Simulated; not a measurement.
# Na6Al2P4, a composed functional: a self-consistent calculation at fixed positions

Program: an electronic-structure code (development build), plane waves with its own PAW datasets. The cell is strained, with displaced atoms. It was generated, and needn't be a real material.

## Input

Lengths are in Å, energies in eV and positions fractional. Keys for the starting density, mixing and convergence are left out.

```yaml
crystal:
  lattice:
    - [0.001364, -0.002066, 6.219826]
    - [6.906527, 0.025672, 0.001521]
    - [3.477587, 6.759481, -3.111395]
  atoms:
    - { symbol: Na, position: [0.265052, 0.485022, 0.994527] }
    - { symbol: Na, position: [0.70759, 0.503305, 0.966252] }
    - { symbol: Al, position: [0.257074, 0.003848, 0.015327] }
    - { symbol: Al, position: [0.747924, 0.056032, 0.955184] }
    - { symbol: P, position: [0.076177, 0.116712, 0.17404] }
    - { symbol: P, position: [0.902032, 0.921112, 0.788151] }
    - { symbol: P, position: [0.422612, 0.237515, 0.826012] }
    - { symbol: P, position: [0.612073, 0.717856, 0.209894] }
    - { symbol: Na, position: [0.295244, 0.025047, 0.613488] }
    - { symbol: Na, position: [0.664271, 0.967976, 0.368039] }
    - { symbol: Na, position: [0.190027, 0.620065, 0.36802] }
    - { symbol: Na, position: [0.816863, 0.356876, 0.623031] }
kpoints:
  mp_grid: { grid: [3, 3, 3], shift: [0.0, 0.0, 0.5] }
magnetization:
  spin_polarized: false
scf:
  occupations: { method: fermi_dirac, width: 0.0795 }
  lower_state_search: "off"
hamiltonian:
  pseudopotentials: { kind: paw }
  xc: { exchange: rpw86, correlation: lyp }
basis:
  ecutwfc: 420
```

## Result

- Free energy: -13160.3431 eV per cell, -1096.6953 eV per atom (its zero depends on the PAW datasets)
- Energy extrapolated to zero smearing: -13160.3430 eV per cell
- Valence electrons: 80
- k-points at the start of the run: 14
- Spin: not polarised

Electrons near each atom are the smooth valence density's integral over a sphere (radii in Å: Na 1.40, Al 1.40, P 1.39). The spheres may overlap, only waves up to 11 Å⁻¹ are summed, and the values aren't ionic charges.

| Atom | Electrons |
|---|---|
| Na 1 | 8.29 |
| Na 2 | 8.30 |
| Al 3 | 2.36 |
| Al 4 | 2.65 |
| P 5 | 4.63 |
| P 6 | 4.53 |
| P 7 | 4.91 |
| P 8 | 4.48 |
| Na 9 | 8.27 |
| Na 10 | 8.34 |
| Na 11 | 8.20 |
| Na 12 | 8.32 |

Long-wave Fourier components of the smooth valence density, as the integral over the cell of the density times exp(-iG·r), in electrons:

| h k l | d, Å | Re | Im |
|---|---|---|---|
| 0 0 1 | 6.745 | 3.31 | 1.34 |
| 0 1 1 | 6.166 | 0.22 | -1.80 |
| 0 1 0 | 6.129 | -1.10 | -2.62 |
| 1 0 -1 | 5.650 | -0.50 | -1.15 |
| 1 0 0 | 5.647 | -2.89 | 0.09 |
| 1 1 0 | 4.623 | -0.60 | -1.03 |
| 1 -1 -1 | 4.621 | -1.01 | -0.67 |
| 1 -1 -2 | 3.822 | 10.1 | -0.75 |
| 1 1 1 | 3.821 | 11.9 | 4.24 |
| 1 1 -1 | 3.805 | -5.75 | -1.15 |
| 1 -1 0 | 3.803 | -4.65 | 1.19 |
| 0 1 2 | 3.781 | -26.0 | -6.65 |
| 0 1 -1 | 3.756 | -26.1 | -1.40 |
| 1 0 -2 | 3.645 | 0.06 | 1.62 |

This state isn't known to be the ground state.
